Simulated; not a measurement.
# Co2O2, PBE +U: a self-consistent calculation at fixed positions

Program: an electronic-structure code (development build), plane waves with its own PAW datasets. The cell is a known structure type with other elements put in, at an estimated volume. It was generated, and needn't be a real material.

## Input

Lengths are in Å, energies in eV and positions fractional. Keys for the starting density, mixing and convergence are left out.

```yaml
crystal:
  lattice:
    - [4.2347116, 2.1173558, 2.1173558]
    - [2.1173558, 4.2347116, 2.1173558]
    - [2.1173558, 2.1173558, 4.2347116]
  atoms:
    - { symbol: Co, position: [0.0, 0.0, 0.0], spin: 3.0 }
    - { symbol: Co, position: [0.5, 0.5, 0.5], spin: -3.0 }
    - { symbol: O, position: [0.25, 0.25, 0.25] }
    - { symbol: O, position: [0.75, 0.75, 0.75] }
kpoints:
  mp_grid: { grid: [7, 7, 7], shift: [0.5, 0.5, 0.5] }
magnetization:
  spin_polarized: true
scf:
  occupations: { method: gaussian, width: 0.0248 }
hamiltonian:
  pseudopotentials: { kind: paw }
  xc: pbe
  hubbard:
    projectors: all-electron-ortho-atomic
    sites: [{ species: Co, l: d, u_eff: 1.69 }]
basis:
  ecutwfc: 420
```

## Result

- Free energy: -11383.5847 eV per cell, -2845.8962 eV per atom (its zero depends on the PAW datasets)
- Energy extrapolated to zero smearing: -11383.5847 eV per cell
- Valence electrons: 46
- k-points at the start of the run: 44
- Spin: collinear
- Total spin moment of the cell: about 0.0 μB

Electrons near each atom are the smooth valence density's integral over a sphere (radii in Å: Co 1.39, O 0.95). The spheres may overlap, only waves up to 11 Å⁻¹ are summed, and the values aren't ionic charges. The spin moments are the program's own, from other spheres that don't overlap.

| Atom | Electrons | Spin moment, μB |
|---|---|---|
| Co 1 | 16.49 | 2.45 |
| Co 2 | 16.49 | -2.45 |
| O 3 | 5.70 | 0.00 |
| O 4 | 5.70 | 0.00 |

Long-wave Fourier components of the smooth valence density, as its integral over the cell times exp(-iG·r), in electrons:

| h k l | d, Å | Re | Im |
|---|---|---|---|
| 0 1 1 | 2.445 | 14.6 | 0.00 |
| 1 0 1 | 2.445 | 14.6 | 0.00 |
| 1 1 0 | 2.445 | 14.6 | 0.00 |
| 2 2 2 | 2.445 | 14.7 | 0.00 |
| 1 2 1 | 2.117 | 26.6 | 0.00 |
| 2 1 1 | 2.117 | 26.6 | 0.00 |
| 1 1 2 | 2.117 | 26.6 | 0.00 |
| 0 1 -1 | 1.497 | 17.6 | 0.00 |
| 2 3 3 | 1.497 | 18.0 | 0.00 |
| 3 2 3 | 1.497 | 18.0 | 0.00 |
| 3 3 2 | 1.497 | 18.0 | 0.00 |
| 1 0 -1 | 1.497 | 17.6 | 0.00 |
| 1 -1 0 | 1.497 | 17.6 | 0.00 |
| 3 3 4 | 1.277 | 9.08 | 0.00 |

This state isn't known to be the ground state.
